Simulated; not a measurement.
# Mg2Bi4Si4, PBE: a self-consistent calculation at fixed positions

Program: an electronic-structure code (development build), plane waves with its own PAW datasets. The cell is a known structure type with other elements put in, then strained and with its atoms displaced. It was generated, and needn't be a real material.

## Input

Lengths are in Å, energies in eV and positions fractional. Keys for the starting density, mixing and convergence are left out.

```yaml
crystal:
  lattice:
    - [6.952196, 0.208276, -0.105948]
    - [0.208276, 7.432079, -0.120634]
    - [-0.062198, -0.070819, 4.409916]
  atoms:
    - { symbol: Mg, position: [0.01283, 0.00295, 0.008297] }
    - { symbol: Mg, position: [0.508153, 0.506001, 0.994316] }
    - { symbol: Bi, position: [0.176364, 0.658361, 0.515112] }
    - { symbol: Bi, position: [0.3252, 0.176108, 0.511257] }
    - { symbol: Bi, position: [0.811232, 0.319425, 0.496149] }
    - { symbol: Bi, position: [0.668191, 0.824968, 0.486198] }
    - { symbol: Si, position: [0.378169, 0.864864, 0.986516] }
    - { symbol: Si, position: [0.129497, 0.39371, 0.021106] }
    - { symbol: Si, position: [0.632022, 0.120456, 0.995387] }
    - { symbol: Si, position: [0.868475, 0.612028, 0.011578] }
kpoints:
  mp_grid: { grid: [3, 3, 4], shift: [0.0, 0.5, 0.0] }
magnetization:
  spin_polarized: false
scf:
  occupations: { method: fermi_dirac, width: 0.0234 }
  lower_state_search: "off"
hamiltonian:
  pseudopotentials: { kind: paw }
  xc: pbe
basis:
  ecutwfc: 420
```

## Result

- Free energy: -55973.8371 eV per cell, -5597.3837 eV per atom (its zero depends on the PAW datasets)
- Energy extrapolated to zero smearing: -55973.8323 eV per cell
- Valence electrons: 96
- k-points at the start of the run: 19
- Spin: not polarised

Electrons near each atom are the smooth valence density's integral over a sphere (radii in Å: Mg 1.40, Bi 1.40, Si 1.40). The spheres may overlap, only waves up to 11 Å⁻¹ are summed, and the values aren't ionic charges.

| Atom | Electrons |
|---|---|
| Mg 1 | 8.86 |
| Mg 2 | 8.93 |
| Bi 3 | 12.81 |
| Bi 4 | 12.78 |
| Bi 5 | 12.80 |
| Bi 6 | 12.80 |
| Si 7 | 3.17 |
| Si 8 | 3.25 |
| Si 9 | 3.15 |
| Si 10 | 3.25 |

Long-wave Fourier components of the smooth valence density, as its integral over the cell times exp(-iG·r), in electrons:

| h k l | d, Å | Re | Im |
|---|---|---|---|
| 0 1 0 | 7.420 | -1.40 | -0.46 |
| 1 0 0 | 6.942 | -1.76 | 0.07 |
| 1 1 0 | 5.220 | 2.55 | -0.45 |
| 1 -1 0 | 4.930 | 1.88 | 0.76 |
| 0 0 1 | 4.407 | -17.7 | 0.25 |
| 0 1 -1 | 3.842 | 0.12 | 1.80 |
| 1 0 -1 | 3.768 | -1.20 | 0.38 |
| 0 1 1 | 3.738 | 0.56 | 0.30 |
| 0 2 0 | 3.710 | -5.55 | -2.26 |
| 1 0 1 | 3.674 | 3.37 | -0.90 |
| 2 0 0 | 3.471 | -7.53 | -3.33 |
| 1 1 -1 | 3.441 | 20.1 | -2.82 |
| 1 2 0 | 3.353 | -20.2 | -3.07 |
| 1 1 1 | 3.299 | 18.2 | -1.58 |

This state isn't known to be the ground state.
